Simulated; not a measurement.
# GeBr, PBE: a self-consistent calculation at fixed positions

Program: an electronic-structure code (development build), plane waves with its own PAW datasets. The cell is a known structure type with other elements put in, at an estimated volume. It was generated, and needn't be a real material.

## Input

Lengths are in Å, energies in eV and positions fractional. Keys for the starting density, mixing and convergence are left out.

```yaml
crystal:
  lattice:
    - [-3.085038, 3.132244, 0.0]
    - [3.085038, 0.0, 3.367162]
    - [3.085038, 3.132244, 0.0]
  atoms:
    - { symbol: Ge, position: [0.0, 0.0, 0.0] }
    - { symbol: Br, position: [0.5, 0.0, 0.5] }
kpoints:
  mp_grid: { grid: [5, 5, 5], shift: [0.0, 0.0, 0.0] }
magnetization:
  spin_polarized: false
scf:
  occupations: { method: cold, width: 0.2656 }
  lower_state_search: "off"
hamiltonian:
  pseudopotentials: { kind: paw }
  xc: pbe
basis:
  ecutwfc: 420
```

## Result

- Free energy: -7077.5110 eV per cell, -3538.7555 eV per atom (its zero depends on the PAW datasets)
- Energy extrapolated to zero smearing: -7077.5057 eV per cell
- Valence electrons: 21
- k-points at the start of the run: 27
- Spin: not polarised

Electrons near each atom are the smooth valence density's integral over a sphere (radii in Å: Ge 1.40, Br 1.40). The spheres may overlap, only waves up to 11 Å⁻¹ are summed, and the values aren't ionic charges.

| Atom | Electrons |
|---|---|
| Ge 1 | 12.25 |
| Br 2 | 5.96 |

Long-wave Fourier components of the smooth valence density, as its integral over the cell times exp(-iG·r), in electrons:

| h k l | d, Å | Re | Im |
|---|---|---|---|
| 0 0 1 | 3.681 | 6.68 | 0.00 |
| 0 1 1 | 3.681 | 6.68 | 0.00 |
| 1 0 0 | 3.681 | 6.68 | 0.00 |
| 1 -1 0 | 3.681 | 6.68 | 0.00 |
| 0 1 0 | 3.367 | 13.5 | 0.00 |
| 1 0 1 | 3.132 | 12.8 | 0.00 |
| 1 -1 -1 | 3.085 | 12.7 | 0.00 |
| 1 1 1 | 2.293 | 9.48 | 0.00 |
| 1 -1 1 | 2.293 | 9.48 | 0.00 |
| 1 0 -1 | 2.275 | 9.40 | 0.00 |
| 1 -2 -1 | 2.275 | 9.40 | 0.00 |
| 0 1 2 | 2.198 | 9.04 | 0.00 |
| 2 -1 0 | 2.198 | 9.04 | 0.00 |
| 0 1 -1 | 1.999 | 6.58 | 0.00 |

This state isn't known to be the ground state.
